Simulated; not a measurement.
# Dy2Ta2Ge2O10, r2SCAN: a self-consistent calculation at fixed positions

Program: an electronic-structure code (development build), plane waves with its own PAW datasets. The cell is a known structure type with other elements put in, then strained and with its atoms displaced. It was generated, and needn't be a real material.

## Input

Lengths are in Å, energies in eV and positions fractional. Keys for the starting density, mixing and convergence are left out.

```yaml
crystal:
  lattice:
    - [4.051537, 4.343125, -0.000596]
    - [4.043641, -4.335755, -0.001307]
    - [3.947957, 0.003022, -6.955877]
  atoms:
    - { symbol: Dy, position: [0.310201, 0.681238, 0.222657] }
    - { symbol: Dy, position: [0.652452, 0.285007, 0.758429] }
    - { symbol: Ta, position: [0.982216, 0.999607, 0.003405] }
    - { symbol: Ta, position: [0.983562, 0.000776, 0.507423] }
    - { symbol: Ge, position: [0.313278, 0.64316, 0.73624] }
    - { symbol: Ge, position: [0.654198, 0.339181, 0.26022] }
    - { symbol: O, position: [0.075044, 0.897598, 0.234317] }
    - { symbol: O, position: [0.910948, 0.049315, 0.777603] }
    - { symbol: O, position: [0.664339, 0.720521, 0.15112] }
    - { symbol: O, position: [0.296926, 0.293267, 0.35522] }
    - { symbol: O, position: [0.268239, 0.28913, 0.853505] }
    - { symbol: O, position: [0.71255, 0.68904, 0.599959] }
    - { symbol: O, position: [0.247757, 0.806738, 0.937361] }
    - { symbol: O, position: [0.193775, 0.756995, 0.585191] }
    - { symbol: O, position: [0.763795, 0.252098, 0.054126] }
    - { symbol: O, position: [0.731656, 0.253255, 0.438296] }
kpoints:
  mp_grid: { grid: [4, 4, 3], shift: [0.5, 0.5, 0.5] }
magnetization:
  spin_polarized: false
scf:
  occupations: { method: fermi_dirac, width: 0.0532 }
  lower_state_search: standard
hamiltonian:
  pseudopotentials: { kind: paw }
  xc: r2scan
basis:
  ecutwfc: 500
```

## Result

- Free energy: -55415.9010 eV per cell, -3463.4938 eV per atom (its zero depends on the PAW datasets)
- Energy extrapolated to zero smearing: -55415.7593 eV per cell
- Valence electrons: 154
- k-points at the start of the run: 24
- Spin: not polarised

Electrons near each atom are the smooth valence density's integral over a sphere (radii in Å: Dy 1.40, Ta 1.40, Ge 1.40, O 0.95). The spheres may overlap, only waves up to 11 Å⁻¹ are summed, and the values aren't ionic charges.

| Atom | Electrons |
|---|---|
| Dy 1 | 18.46 |
| Dy 2 | 18.03 |
| Ta 3 | 11.59 |
| Ta 4 | 11.06 |
| Ge 5 | 14.15 |
| Ge 6 | 14.52 |
| O 7 | 5.83 |
| O 8 | 5.83 |
| O 9 | 5.80 |
| O 10 | 5.74 |
| O 11 | 5.80 |
| O 12 | 5.65 |
| O 13 | 5.71 |
| O 14 | 5.94 |
| O 15 | 5.73 |
| O 16 | 5.91 |

Long-wave Fourier components of the smooth valence density, as its integral over the cell times exp(-iG·r), in electrons:

| h k l | d, Å | Re | Im |
|---|---|---|---|
| 0 0 1 | 6.955 | 2.75 | 0.29 |
| 1 0 0 | 5.471 | -2.25 | -0.91 |
| 0 1 0 | 5.463 | 1.32 | -0.57 |
| 1 0 1 | 5.431 | -4.01 | -1.63 |
| 0 1 1 | 5.423 | 13.4 | 4.53 |
| 1 -1 0 | 4.339 | -6.98 | -2.15 |
| 1 1 1 | 4.047 | -3.88 | -3.71 |
| 1 -1 -1 | 3.682 | 1.00 | 5.48 |
| 1 -1 1 | 3.681 | -6.15 | 3.21 |
| 1 0 -1 | 3.670 | 2.86 | -5.01 |
| 0 1 -1 | 3.667 | -4.30 | -2.87 |
| 1 0 2 | 3.633 | 39.2 | 7.34 |
| 0 1 2 | 3.631 | 58.4 | 4.35 |
| 1 1 0 | 3.520 | 74.4 | 11.0 |

This state isn't known to be the ground state.
